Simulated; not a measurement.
# In4Ba2Te4, a composed functional: a self-consistent calculation at fixed positions

Program: an electronic-structure code (development build), plane waves with its own PAW datasets. The cell is a known structure type with other elements put in, at an estimated volume. It was generated, and needn't be a real material.

## Input

Lengths are in Å, energies in eV and positions fractional. Keys for the starting density, mixing and convergence are left out.

```yaml
crystal:
  lattice:
    - [2.306239, 3.99452, 0.0]
    - [-2.306239, 3.99452, 0.0]
    - [0.0, 0.0, 19.783991]
  atoms:
    - { symbol: In, position: [0.33333, 0.33334, 0.1736] }
    - { symbol: In, position: [0.66667, 0.66666, 0.6736] }
    - { symbol: In, position: [0.33333, 0.33334, 0.3264] }
    - { symbol: In, position: [0.66667, 0.66666, 0.8264] }
    - { symbol: Ba, position: [0.0, 0.0, 0.0] }
    - { symbol: Ba, position: [0.0, 0.0, 0.5] }
    - { symbol: Te, position: [0.33333, 0.33334, 0.60916] }
    - { symbol: Te, position: [0.66667, 0.66666, 0.10916] }
    - { symbol: Te, position: [0.33333, 0.33334, 0.89084] }
    - { symbol: Te, position: [0.66667, 0.66666, 0.39084] }
kpoints:
  mp_grid: { grid: [3, 3, 1], shift: [0, 0, 0] }
magnetization:
  spin_polarized: false
scf:
  occupations: { method: fermi_dirac, width: 0.1152 }
hamiltonian:
  pseudopotentials: { kind: paw }
  xc:
    exchange: hjs_pbesol
    correlation: pbesol
    exx: { coeff: 0.226, omega: 0.155 }
basis:
  ecutwfc: 420
```

## Result

The hybrid ran on the mesh above. Its free energy and density were then corrected to a 5×5×1 mesh, by adding the change that a PBEsol run showed between the two meshes.

- Free energy: -61667.7531 eV per cell, -6166.7753 eV per atom (its zero depends on the PAW datasets)
- Valence electrons: 136
- k-points at the start of the run: 3
- Spin: not polarised

Electrons near each atom are the smooth valence density's integral over a sphere (radii in Å: In 1.40, Ba 1.40, Te 1.40). The spheres may overlap, only waves up to 11 Å⁻¹ are summed, and the values aren't ionic charges.

| Atom | Electrons |
|---|---|
| In 1 | 11.44 |
| In 2 | 11.44 |
| In 3 | 11.44 |
| In 4 | 11.44 |
| Ba 5 | 7.38 |
| Ba 6 | 7.38 |
| Te 7 | 14.22 |
| Te 8 | 14.22 |
| Te 9 | 14.22 |
| Te 10 | 14.22 |

Long-wave Fourier components of the smooth valence density, as its integral over the cell times exp(-iG·r), in electrons:

| h k l | d, Å | Re | Im |
|---|---|---|---|
| 0 0 2 | 9.892 | 1.58 | 0.00 |
| 0 0 4 | 4.946 | -48.9 | 0.00 |
| 0 1 0 | 3.994 | -31.6 | 0.00 |
| 1 0 0 | 3.994 | -31.6 | 0.00 |
| 1 1 0 | 3.994 | -31.6 | 0.00 |
| 0 1 1 | 3.916 | -3.05 | 0.00 |
| 0 1 -1 | 3.916 | 3.05 | 0.00 |
| 1 0 1 | 3.916 | -3.05 | 0.00 |
| 1 0 -1 | 3.916 | 3.05 | 0.00 |
| 1 1 1 | 3.916 | 3.05 | 0.00 |
| 1 1 -1 | 3.916 | -3.05 | 0.00 |
| 0 1 2 | 3.704 | 15.3 | 0.00 |
| 0 1 -2 | 3.704 | 15.3 | 0.00 |
| 1 0 2 | 3.704 | 15.3 | 0.00 |

This state isn't known to be the ground state.
